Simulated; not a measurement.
# Sr2F2Bi2S4, a composed functional: a self-consistent calculation at fixed positions

Program: an electronic-structure code (development build), plane waves with its own PAW datasets. The cell is a slab in vacuum. It was generated, and needn't be a real material.

## Input

Lengths are in Å, energies in eV and positions fractional. Keys for the starting density, mixing and convergence are left out.

```yaml
crystal:
  lattice:
    - [4.107988, 0.0, 0.0]
    - [-0.031749, 4.063178, 0.0]
    - [0.0, 0.0, 21.406039]
  atoms:
    - { symbol: Sr, position: [0.29603, 0.128617, 0.257671] }
    - { symbol: Sr, position: [0.781996, 0.719064, 0.11944] }
    - { symbol: F, position: [0.756791, 0.173549, 0.184209] }
    - { symbol: F, position: [0.260548, 0.654585, 0.191014] }
    - { symbol: Bi, position: [0.341558, 0.000996, 0.61181] }
    - { symbol: Bi, position: [0.848386, 0.593458, 0.441935] }
    - { symbol: S, position: [0.327298, 0.084648, 0.44135] }
    - { symbol: S, position: [0.872368, 0.525381, 0.606504] }
    - { symbol: S, position: [0.253828, 0.216651, 0.064752] }
    - { symbol: S, position: [0.801299, 0.623131, 0.309607] }
kpoints:
  mp_grid: { grid: [5, 5, 1], shift: [0.0, 0.0, 0.0] }
magnetization:
  spin_polarized: false
scf:
  occupations: { method: fermi_dirac }
  lower_state_search: "off"
hamiltonian:
  pseudopotentials: { kind: paw }
  xc: { exchange: { rpbe: 0.41, rpw86: 0.59 }, correlation: pbesol }
basis:
  ecutwfc: 420
```

## Result

- Free energy: -37390.3873 eV per cell, -3739.0387 eV per atom (its zero depends on the PAW datasets)
- Energy extrapolated to zero smearing: -37390.2574 eV per cell
- Valence electrons: 88
- k-points at the start of the run: 13
- Spin: not polarised

Electrons near each atom are the smooth valence density's integral over a sphere (radii in Å: Sr 1.40, F 0.96, Bi 1.40, S 1.32). The spheres may overlap, only waves up to 11 Å⁻¹ are summed, and the values aren't ionic charges.

| Atom | Electrons |
|---|---|
| Sr 1 | 8.03 |
| Sr 2 | 8.04 |
| F 3 | 6.73 |
| F 4 | 6.72 |
| Bi 5 | 12.61 |
| Bi 6 | 12.57 |
| S 7 | 5.22 |
| S 8 | 5.20 |
| S 9 | 5.08 |
| S 10 | 5.22 |

Long-wave Fourier components of the smooth valence density, as the integral over the cell of the density times exp(-iG·r), in electrons:

| h k l | d, Å | Re | Im |
|---|---|---|---|
| 0 0 1 | 21.406 | -19.8 | -31.4 |
| 0 0 2 | 10.703 | -0.29 | -24.4 |
| 0 0 3 | 7.135 | -9.37 | 4.08 |
| 0 0 4 | 5.351 | -13.5 | 11.6 |
| 0 0 5 | 4.281 | 16.3 | -18.6 |
| 1 0 0 | 4.108 | 1.72 | -1.02 |
| 0 1 0 | 4.063 | 1.70 | 4.28 |
| 1 0 1 | 4.034 | 4.19 | -3.50 |
| 1 0 -1 | 4.034 | -6.72 | 3.22 |
| 0 1 1 | 3.992 | 1.91 | 1.37 |
| 0 1 -1 | 3.992 | -0.81 | -9.37 |
| 1 0 2 | 3.835 | -3.38 | 8.95 |
| 1 0 -2 | 3.835 | 10.5 | -0.91 |
| 0 1 2 | 3.799 | -4.49 | -6.89 |

This state isn't known to be the ground state.
